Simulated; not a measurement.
# O6CdTi2, a composed functional: a self-consistent calculation at fixed positions

Program: an electronic-structure code (development build), plane waves with its own PAW datasets. The cell is a known structure type with other elements put in, then strained and with its atoms displaced. It was generated, and needn't be a real material.

## Input

Lengths are in Å, energies in eV and positions fractional. Keys for the starting density, mixing and convergence are left out.

```yaml
crystal:
  lattice:
    - [-0.144995, 3.508065, 0.105969]
    - [4.680299, -1.944196, 0.003758]
    - [2.496212, -0.298467, -6.554855]
  atoms:
    - { symbol: O, position: [0.307629, 0.594583, 0.568217] }
    - { symbol: O, position: [0.639166, 0.362091, 0.46377] }
    - { symbol: Cd, position: [0.009766, 0.990133, 0.008623] }
    - { symbol: Ti, position: [0.144141, 0.365284, 0.380718] }
    - { symbol: Ti, position: [0.831665, 0.610431, 0.616491] }
    - { symbol: O, position: [0.398812, 0.646785, 0.146647] }
    - { symbol: O, position: [0.665839, 0.332833, 0.870359] }
    - { symbol: O, position: [0.056758, 0.086026, 0.265512] }
    - { symbol: O, position: [0.979643, 0.954992, 0.688795] }
kpoints:
  mp_grid: { grid: [6, 4, 3], shift: [0.0, 0.0, 0.5] }
magnetization:
  spin_polarized: false
scf:
  occupations: { method: fermi_dirac }
  lower_state_search: "off"
hamiltonian:
  pseudopotentials: { kind: paw }
  xc: { exchange: { rpbe: 0.12, b88: 0.88 }, correlation: pbe }
basis:
  ecutwfc: 420
```

## Result

- Free energy: -16694.9006 eV per cell, -1854.9890 eV per atom (its zero depends on the PAW datasets)
- Energy extrapolated to zero smearing: -16694.7734 eV per cell
- Valence electrons: 80
- k-points at the start of the run: 38
- Spin: not polarised

Electrons near each atom are the smooth valence density's integral over a sphere (radii in Å: O 0.95, Cd 1.40, Ti 1.40). The spheres may overlap, only waves up to 11 Å⁻¹ are summed, and the values aren't ionic charges.

| Atom | Electrons |
|---|---|
| O 1 | 5.92 |
| O 2 | 5.92 |
| Cd 3 | 18.80 |
| Ti 4 | 13.03 |
| Ti 5 | 13.22 |
| O 6 | 5.64 |
| O 7 | 5.60 |
| O 8 | 5.68 |
| O 9 | 5.58 |

Long-wave Fourier components of the smooth valence density, as its integral over the cell times exp(-iG·r), in electrons:

| h k l | d, Å | Re | Im |
|---|---|---|---|
| 0 0 1 | 6.576 | -3.44 | -0.78 |
| 0 1 1 | 4.357 | 18.9 | 0.31 |
| 0 1 0 | 4.321 | -0.85 | -2.69 |
| 1 -1 0 | 3.305 | 21.9 | -1.03 |
| 0 0 2 | 3.288 | 13.2 | -5.25 |
| 1 -1 -1 | 3.204 | -5.27 | 2.04 |
| 0 1 2 | 3.193 | 24.3 | -0.91 |
| 1 0 0 | 3.178 | 20.3 | -0.80 |
| 0 1 -1 | 3.152 | 29.4 | 3.14 |
| 1 0 1 | 2.943 | -6.49 | -0.10 |
| 1 0 -1 | 2.786 | 17.7 | 0.30 |
| 1 -1 1 | 2.753 | 22.6 | -3.75 |
| 1 -1 -2 | 2.587 | 5.44 | 1.00 |
| 1 -2 -1 | 2.404 | 16.4 | -4.23 |

This state isn't known to be the ground state.
